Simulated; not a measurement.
# Lu2Ti2Si2N10, PBE: a self-consistent calculation at fixed positions

Program: an electronic-structure code (development build), plane waves with its own PAW datasets. The cell is a known structure type with other elements put in, then strained and with its atoms displaced. It was generated, and needn't be a real material.

## Input

Lengths are in Å, energies in eV and positions fractional. Keys for the starting density, mixing and convergence are left out.

```yaml
crystal:
  lattice:
    - [-7.24601, -0.066897, 0.037473]
    - [-1.377016, -4.5161, 3.046637]
    - [-1.293304, 4.422581, 2.945459]
  atoms:
    - { symbol: Lu, position: [0.759787, 0.828471, 0.182808] }
    - { symbol: Lu, position: [0.240322, 0.172909, 0.835498] }
    - { symbol: Ti, position: [0.491149, 0.49896, 0.506747] }
    - { symbol: Ti, position: [0.015385, 0.504517, 0.504452] }
    - { symbol: Si, position: [0.258735, 0.807537, 0.184942] }
    - { symbol: Si, position: [0.749949, 0.201339, 0.811296] }
    - { symbol: "N", position: [0.25955, 0.447317, 0.537564] }
    - { symbol: "N", position: [0.750848, 0.567959, 0.460295] }
    - { symbol: "N", position: [0.088797, 0.090572, 0.231654] }
    - { symbol: "N", position: [0.418172, 0.743066, 0.879268] }
    - { symbol: "N", position: [0.925852, 0.885059, 0.746969] }
    - { symbol: "N", position: [0.559637, 0.2734, 0.108489] }
    - { symbol: "N", position: [0.59137, 0.193478, 0.611418] }
    - { symbol: "N", position: [0.880713, 0.405625, 0.834299] }
    - { symbol: "N", position: [0.382124, 0.844006, 0.427543] }
    - { symbol: "N", position: [0.094323, 0.62071, 0.177277] }
kpoints:
  mp_grid: { grid: [3, 4, 4], shift: [0.0, 0.5, 0.5] }
magnetization:
  spin_polarized: false
scf:
  occupations: { method: gaussian, width: 0.0181 }
  lower_state_search: "off"
hamiltonian:
  pseudopotentials: { kind: paw }
  xc: pbe
basis:
  ecutwfc: 420
```

## Result

- Free energy: -39578.7795 eV per cell, -2473.6737 eV per atom (its zero depends on the PAW datasets)
- Energy extrapolated to zero smearing: -39578.7788 eV per cell
- Valence electrons: 132
- k-points at the start of the run: 24
- Spin: not polarised

Electrons near each atom are the smooth valence density's integral over a sphere (radii in Å: Lu 1.40, Ti 1.40, Si 1.40, N 1.02). The spheres may overlap, only waves up to 11 Å⁻¹ are summed, and the values aren't ionic charges.

| Atom | Electrons |
|---|---|
| Lu 1 | 22.80 |
| Lu 2 | 22.84 |
| Ti 3 | 12.37 |
| Ti 4 | 12.06 |
| Si 5 | 5.99 |
| Si 6 | 5.75 |
| N 7 | 4.99 |
| N 8 | 4.67 |
| N 9 | 4.85 |
| N 10 | 4.90 |
| N 11 | 4.79 |
| N 12 | 4.79 |
| N 13 | 4.91 |
| N 14 | 4.96 |
| N 15 | 4.90 |
| N 16 | 4.89 |

Long-wave Fourier components of the smooth valence density, as its integral over the cell times exp(-iG·r), in electrons:

| h k l | d, Å | Re | Im |
|---|---|---|---|
| 1 0 0 | 6.603 | 1.97 | -2.64 |
| 0 1 0 | 5.021 | -2.74 | 1.16 |
| 0 0 1 | 4.917 | -2.58 | 0.57 |
| 1 1 0 | 4.910 | -26.9 | 2.08 |
| 1 0 1 | 4.783 | 30.4 | -1.50 |
| 0 1 -1 | 4.468 | -5.91 | -1.08 |
| 1 1 -1 | 3.714 | -24.7 | -4.22 |
| 1 -1 1 | 3.687 | 21.7 | -3.70 |
| 1 -1 0 | 3.456 | 24.4 | -2.76 |
| 1 0 -1 | 3.432 | -19.4 | 1.26 |
| 2 1 0 | 3.349 | -39.6 | -0.37 |
| 2 0 0 | 3.302 | -18.5 | 0.90 |
| 2 0 1 | 3.298 | -31.4 | 1.04 |
| 1 1 1 | 3.276 | 4.30 | -1.30 |

This state isn't known to be the ground state.
